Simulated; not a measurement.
# Tl4Zr2S6, r2SCAN: a self-consistent calculation at fixed positions

Program: an electronic-structure code (development build), plane waves with its own PAW datasets. The cell matches entry 7019865 of the Crystallography Open Database, at 1.029 times its volume per atom.

## Input

Lengths are in Å, energies in eV and positions fractional. Keys for the starting density, mixing and convergence are left out.

```yaml
crystal:
  lattice:
    - [7.991956, 0.0, 0.0]
    - [0.0, 3.801275, 0.0]
    - [-1.349816, 0.0, 10.286139]
  atoms:
    - { symbol: Tl, position: [0.06374, 0.25, 0.66029] }
    - { symbol: Tl, position: [0.93626, 0.75, 0.33971] }
    - { symbol: Tl, position: [0.75009, 0.25, 0.00227] }
    - { symbol: Tl, position: [0.24991, 0.75, 0.99773] }
    - { symbol: Zr, position: [0.41111, 0.25, 0.33548] }
    - { symbol: Zr, position: [0.58889, 0.75, 0.66452] }
    - { symbol: S, position: [0.1362, 0.25, 0.1927] }
    - { symbol: S, position: [0.8638, 0.75, 0.8073] }
    - { symbol: S, position: [0.4565, 0.25, 0.7868] }
    - { symbol: S, position: [0.5435, 0.75, 0.2132] }
    - { symbol: S, position: [0.6888, 0.25, 0.51506] }
    - { symbol: S, position: [0.3112, 0.75, 0.48494] }
kpoints:
  mp_grid: { grid: [3, 5, 2], shift: [0.5, 0.0, 0.0] }
magnetization:
  spin_polarized: false
scf:
  occupations: { method: gaussian, width: 0.2206 }
  lower_state_search: "off"
hamiltonian:
  pseudopotentials: { kind: paw }
  xc: r2scan
basis:
  ecutwfc: 500
```

## Result

- Free energy: -59673.4558 eV per cell, -4972.7880 eV per atom (its zero depends on the PAW datasets)
- Energy extrapolated to zero smearing: -59673.4558 eV per cell
- Valence electrons: 112
- k-points at the start of the run: 12
- Spin: not polarised

Electrons near each atom are the smooth valence density's integral over a sphere (radii in Å: Tl 1.40, Zr 1.40, S 1.32). The spheres may overlap, only waves up to 11 Å⁻¹ are summed, and the values aren't ionic charges.

| Atom | Electrons |
|---|---|
| Tl 1 | 11.16 |
| Tl 2 | 11.16 |
| Tl 3 | 11.17 |
| Tl 4 | 11.17 |
| Zr 5 | 9.87 |
| Zr 6 | 9.87 |
| S 7 | 5.34 |
| S 8 | 5.34 |
| S 9 | 5.36 |
| S 10 | 5.36 |
| S 11 | 5.41 |
| S 12 | 5.41 |

Long-wave Fourier components of the smooth valence density, as the integral over the cell of the density times exp(-iG·r), in electrons:

| h k l | d, Å | Re | Im |
|---|---|---|---|
| 0 0 1 | 10.286 | -4.66 | 0.00 |
| 1 0 0 | 7.924 | -3.75 | 0.00 |
| 1 0 -1 | 6.714 | 8.65 | 0.00 |
| 1 0 1 | 5.916 | -5.08 | 0.00 |
| 0 0 2 | 5.143 | -3.16 | 0.00 |
| 1 0 -2 | 4.596 | -0.61 | 0.00 |
| 1 0 2 | 4.079 | -1.00 | 0.00 |
| 2 0 0 | 3.962 | 1.11 | 0.00 |
| 2 0 -1 | 3.870 | -32.2 | 0.00 |
| 0 1 1 | 3.566 | 2.56 | 0.00 |
| 0 1 -1 | 3.566 | -2.56 | 0.00 |
| 2 0 1 | 3.546 | -8.34 | 0.00 |
| 0 0 3 | 3.429 | 28.5 | 0.00 |
| 1 1 0 | 3.427 | 1.93 | 0.00 |

This state isn't known to be the ground state.
